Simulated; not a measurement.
# Er2Mo, PBE: a self-consistent calculation at fixed positions

Program: an electronic-structure code (development build), plane waves with its own PAW datasets. The cell is a known structure type with other elements put in, at an estimated volume. It was generated, and needn't be a real material.

## Input

Lengths are in Å, energies in eV and positions fractional. Keys for the starting density, mixing and convergence are left out.

```yaml
crystal:
  lattice:
    - [0.0, 3.44479513, 0.0]
    - [3.44479513, 0.0, 0.0]
    - [1.72239806, 1.72239806, -4.94253227]
  atoms:
    - { symbol: Er, position: [0.328, 0.328, 0.344] }
    - { symbol: Er, position: [0.672, 0.672, 0.656] }
    - { symbol: Mo, position: [0.0, 0.0, 0.0] }
kpoints:
  mp_grid: { grid: [6, 6, 4], shift: [0.5, 0.5, 0.0] }
magnetization:
  spin_polarized: true
scf:
  occupations: { method: gaussian, width: 0.0399 }
hamiltonian:
  pseudopotentials: { kind: paw }
  xc: pbe
basis:
  ecutwfc: 420
```

## Result

- Free energy: -29128.1579 eV per cell, -9709.3860 eV per atom (its zero depends on the PAW datasets)
- Energy extrapolated to zero smearing: -29128.1543 eV per cell
- Valence electrons: 58
- k-points at the start of the run: 72 (the crystal's symmetry wasn't imposed)
- Spin: collinear
- Total spin moment of the cell: about 4.8 μB

Electrons near each atom are the smooth valence density's integral over a sphere (radii in Å: Er 1.40, Mo 1.40). The spheres may overlap, only waves up to 11 Å⁻¹ are summed, and the values aren't ionic charges. The spin moments are the program's own, from other spheres that don't overlap.

| Atom | Electrons | Spin moment, μB |
|---|---|---|
| Er 1 | 20.38 | 2.50 |
| Er 2 | 20.38 | 2.50 |
| Mo 3 | 12.64 | -0.05 |

Long-wave Fourier components of the smooth valence density, as its integral over the cell times exp(-iG·r), in electrons:

| h k l | d, Å | Re | Im |
|---|---|---|---|
| 0 0 1 | 4.942 | -9.38 | 0.00 |
| 0 1 1 | 3.253 | -5.95 | 0.00 |
| 1 0 1 | 3.253 | -5.95 | 0.00 |
| 0 1 0 | 3.253 | -5.95 | 0.00 |
| 1 0 0 | 3.253 | -5.95 | 0.00 |
| 0 0 2 | 2.471 | -3.51 | 0.00 |
| 1 -1 0 | 2.436 | 30.7 | 0.00 |
| 1 1 1 | 2.436 | 30.7 | 0.00 |
| 0 1 2 | 2.381 | 29.8 | -0.01 |
| 1 0 2 | 2.381 | 29.8 | 0.01 |
| 0 1 -1 | 2.381 | 29.8 | 0.01 |
| 1 0 -1 | 2.381 | 29.8 | -0.01 |
| 1 1 2 | 2.185 | -7.43 | 0.00 |
| 1 -1 1 | 2.185 | -7.43 | 0.00 |

This state isn't known to be the ground state. An open f shell has many self-consistent states, and a run often ends in a higher one.
